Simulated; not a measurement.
# CaTe, PBE: a self-consistent calculation at fixed positions

Program: an electronic-structure code (development build), plane waves with its own PAW datasets. The cell is strained, with displaced atoms. It was generated, and needn't be a real material.

## Input

Lengths are in Å, energies in eV and positions fractional. Keys for the starting density, mixing and convergence are left out.

```yaml
crystal:
  lattice:
    - [-0.031095, 3.273174, 3.305745]
    - [3.175248, 0.020742, 3.253908]
    - [3.123893, 3.169982, 0.072098]
  atoms:
    - { symbol: Ca, position: [0.990673, 0.015683, 0.980526] }
    - { symbol: Te, position: [0.492672, 0.490932, 0.496451] }
kpoints:
  mp_grid: { grid: [5, 5, 5], shift: [0.0, 0.0, 0.0] }
magnetization:
  spin_polarized: false
scf:
  occupations: { method: cold, width: 0.0132 }
  lower_state_search: "off"
hamiltonian:
  pseudopotentials: { kind: paw }
  xc: pbe
basis:
  ecutwfc: 420
```

## Result

- Free energy: -8800.1020 eV per cell, -4400.0510 eV per atom (its zero depends on the PAW datasets)
- Energy extrapolated to zero smearing: -8800.1020 eV per cell
- Valence electrons: 26
- k-points at the start of the run: 63
- Spin: not polarised

Electrons near each atom are the smooth valence density's integral over a sphere (radii in Å: Ca 1.40, Te 1.40). The spheres may overlap, only waves up to 11 Å⁻¹ are summed, and the values aren't ionic charges.

| Atom | Electrons |
|---|---|
| Ca 1 | 8.37 |
| Te 2 | 14.23 |

Long-wave Fourier components of the smooth valence density, as the integral over the cell of the density times exp(-iG·r), in electrons:

| h k l | d, Å | Re | Im |
|---|---|---|---|
| 1 0 0 | 3.773 | -4.70 | -0.13 |
| 1 1 1 | 3.724 | -4.59 | -0.86 |
| 0 1 0 | 3.695 | -4.63 | -1.28 |
| 0 0 1 | 3.615 | -4.58 | 0.55 |
| 1 1 0 | 3.242 | 15.9 | 0.80 |
| 1 0 1 | 3.209 | 15.7 | 1.74 |
| 0 1 1 | 3.164 | 15.6 | 0.92 |
| 2 1 1 | 2.326 | 11.4 | 1.84 |
| 1 -1 0 | 2.283 | 11.3 | 0.59 |
| 1 2 1 | 2.272 | 11.1 | 1.20 |
| 1 0 -1 | 2.256 | 11.1 | -0.11 |
| 0 1 -1 | 2.238 | 11.0 | -0.68 |
| 1 1 2 | 2.224 | 10.8 | 1.85 |
| 2 1 0 | 1.970 | -2.19 | -0.78 |

This state isn't known to be the ground state.
